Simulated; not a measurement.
# BiAgCs2Br6, r2SCAN: a self-consistent calculation at fixed positions

Program: an electronic-structure code (development build), plane waves with its own PAW datasets. The cell is a known structure type with other elements put in, at an estimated volume, with no exact symmetry. It was generated, and needn't be a real material.

## Input

Lengths are in Å, energies in eV and positions fractional. Keys for the starting density, mixing and convergence are left out.

```yaml
crystal:
  lattice:
    - [0.07329655, 5.58846584, 5.71369561]
    - [5.71694387, 0.00361405, 5.78337712]
    - [5.67467069, 5.61587517, 0.04588722]
  atoms:
    - { symbol: Bi, position: [0.001968, 0.990517, 0.000544] }
    - { symbol: Ag, position: [0.500176, 0.49344, 0.509251] }
    - { symbol: Cs, position: [0.754014, 0.751417, 0.751021] }
    - { symbol: Cs, position: [0.25984, 0.237141, 0.249498] }
    - { symbol: Br, position: [0.754601, 0.740372, 0.254755] }
    - { symbol: Br, position: [0.247574, 0.248061, 0.750419] }
    - { symbol: Br, position: [0.246093, 0.756002, 0.752848] }
    - { symbol: Br, position: [0.761018, 0.248838, 0.245969] }
    - { symbol: Br, position: [0.751938, 0.234484, 0.761527] }
    - { symbol: Br, position: [0.246394, 0.750941, 0.243074] }
kpoints:
  mp_grid: { grid: [3, 3, 3], shift: [0.5, 0.0, 0.5] }
magnetization:
  spin_polarized: false
scf:
  occupations: { method: fermi_dirac, width: 0.012 }
  lower_state_search: "off"
hamiltonian:
  pseudopotentials: { kind: paw }
  xc: r2scan
basis:
  ecutwfc: 500
```

## Result

- Free energy: -48156.9205 eV per cell, -4815.6920 eV per atom (its zero depends on the PAW datasets)
- Energy extrapolated to zero smearing: -48156.9205 eV per cell
- Valence electrons: 94
- k-points at the start of the run: 14
- Spin: not polarised

Electrons near each atom are the smooth valence density's integral over a sphere (radii in Å: Bi 1.40, Ag 1.40, Cs 1.40, Br 1.40). The spheres may overlap, only waves up to 11 Å⁻¹ are summed, and the values aren't ionic charges.

| Atom | Electrons |
|---|---|
| Bi 1 | 12.63 |
| Ag 2 | 17.85 |
| Cs 3 | 6.67 |
| Cs 4 | 6.67 |
| Br 5 | 6.10 |
| Br 6 | 6.09 |
| Br 7 | 6.12 |
| Br 8 | 6.10 |
| Br 9 | 6.13 |
| Br 10 | 6.12 |

Long-wave Fourier components of the smooth valence density, as its integral over the cell times exp(-iG·r), in electrons:

| h k l | d, Å | Re | Im |
|---|---|---|---|
| 1 1 1 | 6.583 | -4.66 | 0.83 |
| 0 1 0 | 6.577 | -3.41 | 0.03 |
| 0 0 1 | 6.514 | -3.74 | 0.92 |
| 1 0 0 | 6.472 | -3.85 | -0.12 |
| 1 1 0 | 5.725 | 27.1 | 1.15 |
| 0 1 1 | 5.658 | 27.1 | 0.66 |
| 1 0 1 | 5.600 | 27.1 | -0.97 |
| 1 2 1 | 4.066 | 25.5 | 2.35 |
| 0 1 -1 | 4.012 | 25.4 | 1.32 |
| 2 1 1 | 3.995 | 25.3 | -1.36 |
| 1 1 2 | 3.991 | 25.3 | -0.79 |
| 1 0 -1 | 3.984 | 25.3 | 0.69 |
| 1 -1 0 | 3.969 | 25.2 | -2.03 |
| 1 2 0 | 3.463 | -4.67 | -0.12 |

This state isn't known to be the ground state.
